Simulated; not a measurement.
# I2O2Cl2, PBE: a self-consistent calculation at fixed positions

Program: an electronic-structure code (development build), plane waves with its own PAW datasets. The cell matches entry 9009192 of the Crystallography Open Database, at 1.050 times its volume per atom.

## Input

Lengths are in Å, energies in eV and positions fractional. Keys for the starting density, mixing and convergence are left out.

```yaml
crystal:
  lattice:
    - [4.131494, 0.0, 0.0]
    - [0.0, 3.580628, 0.0]
    - [0.0, 0.0, 8.212169]
  atoms:
    - { symbol: I, position: [0.0, 0.5, 0.121] }
    - { symbol: I, position: [0.5, 0.0, 0.879] }
    - { symbol: O, position: [0.0, 0.0, 0.97] }
    - { symbol: O, position: [0.5, 0.5, 0.03] }
    - { symbol: Cl, position: [0.0, 0.0, 0.345] }
    - { symbol: Cl, position: [0.5, 0.5, 0.655] }
kpoints:
  mp_grid: { grid: [4, 5, 3], shift: [0.0, 0.5, 0.5] }
magnetization:
  spin_polarized: false
scf:
  occupations: { method: fermi_dirac }
  lower_state_search: "off"
hamiltonian:
  pseudopotentials: { kind: paw }
  xc: pbe
basis:
  ecutwfc: 420
```

## Result

- Free energy: -18309.9371 eV per cell, -3051.6562 eV per atom (its zero depends on the PAW datasets)
- Energy extrapolated to zero smearing: -18309.8756 eV per cell
- Valence electrons: 60
- k-points at the start of the run: 18
- Spin: not polarised

Electrons near each atom are the smooth valence density's integral over a sphere (radii in Å: I 1.40, O 0.95, Cl 1.28). The spheres may overlap, only waves up to 11 Å⁻¹ are summed, and the values aren't ionic charges.

| Atom | Electrons |
|---|---|
| I 1 | 15.18 |
| I 2 | 15.18 |
| O 3 | 5.69 |
| O 4 | 5.69 |
| Cl 5 | 6.22 |
| Cl 6 | 6.22 |

Long-wave Fourier components of the smooth valence density, as its integral over the cell times exp(-iG·r), in electrons:

| h k l | d, Å | Re | Im |
|---|---|---|---|
| 0 0 1 | 8.212 | 26.5 | 0.00 |
| 0 0 2 | 4.106 | 7.13 | 0.00 |
| 1 0 1 | 3.691 | 0.00 | -21.4 |
| 1 0 -1 | 3.691 | 0.00 | 21.4 |
| 0 1 1 | 3.282 | 0.00 | 9.98 |
| 0 1 -1 | 3.282 | 0.00 | -9.98 |
| 1 0 2 | 2.912 | 0.00 | -10.1 |
| 1 0 -2 | 2.912 | 0.00 | 10.1 |
| 0 0 3 | 2.737 | 0.99 | 0.00 |
| 1 1 0 | 2.706 | -4.19 | 0.00 |
| 1 -1 0 | 2.706 | -4.19 | 0.00 |
| 0 1 2 | 2.699 | 0.00 | 26.7 |
| 0 1 -2 | 2.699 | 0.00 | -26.7 |
| 1 1 1 | 2.570 | -7.85 | 0.00 |

This state isn't known to be the ground state.
